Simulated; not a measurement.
# Mo2Zn2O8, PBE +U: a self-consistent calculation at fixed positions

Program: an electronic-structure code (development build), plane waves with its own PAW datasets. The cell matches entry 2240887 of the Crystallography Open Database, at 1.003 times its volume per atom.

## Input

Lengths are in Å, energies in eV and positions fractional. Keys for the starting density, mixing and convergence are left out.

```yaml
crystal:
  lattice:
    - [4.70258684, 0.0, 0.0]
    - [0.0, 5.74360223, 0.0]
    - [-0.02660595, 0.0, 4.90071009]
  atoms:
    - { symbol: Mo, position: [0.0, 0.8119, 0.25], spin: 2.0 }
    - { symbol: Mo, position: [0.0, 0.1881, 0.75], spin: 2.0 }
    - { symbol: Zn, position: [0.5, 0.69182, 0.75] }
    - { symbol: Zn, position: [0.5, 0.30818, 0.25] }
    - { symbol: O, position: [0.2538, 0.6236, 0.4014] }
    - { symbol: O, position: [0.7462, 0.6236, 0.0986] }
    - { symbol: O, position: [0.7462, 0.3764, 0.5986] }
    - { symbol: O, position: [0.2538, 0.3764, 0.9014] }
    - { symbol: O, position: [0.7835, 0.895, 0.5603] }
    - { symbol: O, position: [0.2165, 0.895, 0.9397] }
    - { symbol: O, position: [0.2165, 0.105, 0.4397] }
    - { symbol: O, position: [0.7835, 0.105, 0.0603] }
kpoints:
  mp_grid: { grid: [4, 3, 4], shift: [0.5, 0.0, 0.0] }
magnetization:
  spin_polarized: true
scf:
  occupations: { method: fermi_dirac }
  lower_state_search: "off"
hamiltonian:
  pseudopotentials: { kind: paw }
  xc: pbe
  hubbard:
    projectors: all-electron-ortho-atomic
    sites: [{ species: Mo, l: d, u: 1.76, j: 0.99 }]
basis:
  ecutwfc: 420
```

## Result

- Free energy: -21089.3189 eV per cell, -1757.4432 eV per atom (its zero depends on the PAW datasets)
- Energy extrapolated to zero smearing: -21089.3189 eV per cell
- Valence electrons: 100
- k-points at the start of the run: 16
- Spin: collinear, with every site's spin moment under 0.01 μB

Electrons near each atom are the smooth valence density's integral over a sphere (radii in Å: Mo 1.40, Zn 1.40, O 0.95). The spheres may overlap, only waves up to 11 Å⁻¹ are summed, and the values aren't ionic charges.

| Atom | Electrons |
|---|---|
| Mo 1 | 13.97 |
| Mo 2 | 13.97 |
| Zn 3 | 11.45 |
| Zn 4 | 11.45 |
| O 5 | 5.75 |
| O 6 | 5.75 |
| O 7 | 5.75 |
| O 8 | 5.75 |
| O 9 | 5.76 |
| O 10 | 5.76 |
| O 11 | 5.76 |
| O 12 | 5.76 |

Long-wave Fourier components of the smooth valence density, as its integral over the cell times exp(-iG·r), in electrons:

| h k l | d, Å | Re | Im |
|---|---|---|---|
| 0 1 0 | 5.744 | 2.85 | 0.00 |
| 1 0 0 | 4.702 | 4.72 | 0.00 |
| 0 1 1 | 3.728 | 2.97 | 0.00 |
| 0 1 -1 | 3.728 | -2.97 | 0.00 |
| 1 1 0 | 3.639 | 16.7 | 0.00 |
| 1 -1 0 | 3.639 | 16.7 | 0.00 |
| 1 1 -1 | 2.927 | -28.1 | 0.00 |
| 1 -1 -1 | 2.927 | 28.1 | 0.00 |
| 1 1 1 | 2.916 | 27.6 | 0.00 |
| 1 -1 1 | 2.916 | -27.6 | 0.00 |
| 0 2 0 | 2.872 | -17.9 | 0.00 |
| 0 2 1 | 2.478 | 4.02 | 0.00 |
| 0 2 -1 | 2.478 | -4.02 | 0.00 |
| 1 2 0 | 2.451 | 3.38 | 0.00 |

This state isn't known to be the ground state.
